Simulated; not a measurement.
# Sc2Fe2O6, a composed functional: a self-consistent calculation at fixed positions

Program: an electronic-structure code (development build), plane waves with its own PAW datasets. The cell matches entry 4122825 of the Crystallography Open Database, at 1.029 times its volume per atom.

## Input

Lengths are in Å, energies in eV and positions fractional. Keys for the starting density, mixing and convergence are left out.

```yaml
crystal:
  lattice:
    - [2.62341648, 1.5146333, 4.69015457]
    - [-2.62341648, 1.5146333, 4.69015457]
    - [0.0, -3.02925651, 4.69015457]
  atoms:
    - { symbol: Sc, position: [0.2105, 0.2105, 0.2105] }
    - { symbol: Sc, position: [0.7105, 0.7105, 0.7105] }
    - { symbol: Fe, position: [0.0, 0.0, 0.0] }
    - { symbol: Fe, position: [0.5, 0.5, 0.5] }
    - { symbol: O, position: [0.1205, 0.3997, 0.7933] }
    - { symbol: O, position: [0.7933, 0.1205, 0.3997] }
    - { symbol: O, position: [0.3997, 0.7933, 0.1205] }
    - { symbol: O, position: [0.2933, 0.8997, 0.6205] }
    - { symbol: O, position: [0.8997, 0.6205, 0.2933] }
    - { symbol: O, position: [0.6205, 0.2933, 0.8997] }
kpoints:
  mp_grid: { grid: [4, 4, 4], shift: [0.0, 0.0, 0.0] }
magnetization:
  spin_polarized: false
scf:
  occupations: { method: fermi_dirac }
  lower_state_search: "off"
hamiltonian:
  pseudopotentials: { kind: paw }
  xc: { exchange: r2scan, correlation: pbesol }
basis:
  ecutwfc: 500
```

## Result

- Free energy: -16695.9452 eV per cell, -1669.5945 eV per atom (its zero depends on the PAW datasets)
- Energy extrapolated to zero smearing: -16695.7513 eV per cell
- Valence electrons: 90
- k-points at the start of the run: 13
- Spin: not polarised

Electrons near each atom are the smooth valence density's integral over a sphere (radii in Å: Sc 1.40, Fe 1.40, O 0.95). The spheres may overlap, only waves up to 11 Å⁻¹ are summed, and the values aren't ionic charges.

| Atom | Electrons |
|---|---|
| Sc 1 | 9.91 |
| Sc 2 | 9.91 |
| Fe 3 | 15.82 |
| Fe 4 | 15.82 |
| O 5 | 5.73 |
| O 6 | 5.73 |
| O 7 | 5.73 |
| O 8 | 5.73 |
| O 9 | 5.73 |
| O 10 | 5.73 |

Long-wave Fourier components of the smooth valence density, as its integral over the cell times exp(-iG·r), in electrons:

| h k l | d, Å | Re | Im |
|---|---|---|---|
| 0 1 1 | 3.817 | 14.4 | -10.1 |
| 1 0 1 | 3.817 | 14.4 | -10.1 |
| 1 1 0 | 3.817 | 14.4 | -10.1 |
| 1 1 2 | 2.781 | 24.8 | 9.44 |
| 1 2 1 | 2.781 | 24.8 | 9.44 |
| 2 1 1 | 2.781 | 24.8 | 9.44 |
| 0 1 -1 | 2.623 | 20.2 | 0.00 |
| 1 0 -1 | 2.623 | 20.2 | 0.00 |
| 1 -1 0 | 2.623 | 20.2 | 0.00 |
| 2 2 2 | 2.345 | 3.05 | 5.97 |
| 0 1 2 | 2.290 | 16.5 | -6.96 |
| 1 0 2 | 2.290 | -16.5 | 6.96 |
| 0 2 1 | 2.290 | -16.5 | 6.96 |
| 1 2 0 | 2.290 | 16.5 | -6.96 |

This state isn't known to be the ground state.
